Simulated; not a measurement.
# Ni4H5Y4C2, a composed functional: a self-consistent calculation at fixed positions

Program: an electronic-structure code (development build), plane waves with its own PAW datasets. The cell is a stack of two films. It was generated, and needn't be a real material.

## Input

Lengths are in Å, energies in eV and positions fractional. Keys for the starting density, mixing and convergence are left out.

```yaml
crystal:
  lattice:
    - [4.05139, 0.053089, -0.045562]
    - [1.600141, -3.171049, -0.07491]
    - [-0.188601, 0.293327, 16.698802]
  atoms:
    - { symbol: Ni, position: [0.527628, 0.389575, 0.172752], spin: 2.0 }
    - { symbol: Ni, position: [0.121546, 0.032732, 0.21617], spin: -2.0 }
    - { symbol: Ni, position: [0.004114, 0.595748, 0.125895], spin: 2.0 }
    - { symbol: Ni, position: [0.384519, 0.920798, 0.063273], spin: -2.0 }
    - { symbol: H, position: [0.702286, 0.173554, 0.017345] }
    - { symbol: H, position: [0.860813, 0.64248, 0.52216] }
    - { symbol: H, position: [0.908363, 0.682322, 0.872246] }
    - { symbol: H, position: [0.254135, 0.019925, 0.439052] }
    - { symbol: H, position: [0.20685, 0.014064, 0.806684] }
    - { symbol: "Y", position: [0.863259, 0.697914, 0.415677] }
    - { symbol: "Y", position: [0.937008, 0.601973, 0.745634] }
    - { symbol: "Y", position: [0.248795, 0.055927, 0.5849] }
    - { symbol: "Y", position: [0.237942, 0.973594, 0.930513] }
    - { symbol: C, position: [0.580533, 0.290711, 0.319131] }
    - { symbol: C, position: [0.559168, 0.347196, 0.651414] }
kpoints:
  mp_grid: { grid: [5, 6, 1], shift: [0.0, 0.5, 0.0] }
magnetization:
  spin_polarized: true
scf:
  occupations: { method: fermi_dirac, width: 0.1122 }
hamiltonian:
  pseudopotentials: { kind: paw }
  xc:
    exchange: { pbe: { weight: 1.0, kappa: 0.976, mu: 0.2685 } }
    correlation: { pbe: 1.0 }
basis:
  ecutwfc: 420
```

## Result

- Free energy: -39554.8787 eV per cell, -2636.9919 eV per atom (its zero depends on the PAW datasets)
- Energy extrapolated to zero smearing: -39554.6630 eV per cell
- Valence electrons: 129
- k-points at the start of the run: 15
- Spin: collinear
- Total spin moment of the cell: about -2.9 μB

Electrons near each atom are the smooth valence density's integral over a sphere (radii in Å: Ni 1.38, H 0.66, Y 1.40, C 1.06). The spheres may overlap, only waves up to 11 Å⁻¹ are summed, and the values aren't ionic charges. The spin moments are the program's own, from other spheres that don't overlap.

| Atom | Electrons | Spin moment, μB |
|---|---|---|
| Ni 1 | 17.93 | -0.68 |
| Ni 2 | 17.52 | -0.75 |
| Ni 3 | 17.92 | -0.61 |
| Ni 4 | 17.72 | -0.14 |
| H 5 | 0.56 | -0.01 |
| H 6 | 0.76 | 0.00 |
| H 7 | 0.68 | 0.00 |
| H 8 | 0.68 | -0.01 |
| H 9 | 0.70 | 0.00 |
| Y 10 | 8.95 | -0.03 |
| Y 11 | 8.84 | 0.00 |
| Y 12 | 9.02 | 0.00 |
| Y 13 | 9.03 | 0.01 |
| C 14 | 3.25 | -0.56 |
| C 15 | 3.61 | 0.00 |

Long-wave Fourier components of the smooth valence density, as its integral over the cell times exp(-iG·r), in electrons:

| h k l | d, Å | Re | Im |
|---|---|---|---|
| 0 0 1 | 16.688 | 28.2 | -36.6 |
| 0 0 2 | 8.344 | -9.52 | -43.1 |
| 0 0 3 | 5.563 | -23.5 | -10.5 |
| 0 0 4 | 4.172 | -15.2 | 16.7 |
| 1 0 0 | 3.641 | 6.39 | -20.7 |
| 1 0 -1 | 3.560 | 0.23 | -15.9 |
| 1 0 1 | 3.554 | -10.5 | -14.0 |
| 1 0 -2 | 3.342 | 2.81 | -11.1 |
| 0 0 5 | 3.337 | 10.9 | 9.02 |
| 1 0 2 | 3.332 | -22.6 | -0.13 |
| 1 1 0 | 3.191 | -4.31 | -14.2 |
| 0 1 0 | 3.190 | 7.22 | 6.45 |
| 1 1 -1 | 3.158 | 0.57 | 3.77 |
| 0 1 -1 | 3.154 | 8.08 | 5.85 |

This state isn't known to be the ground state.
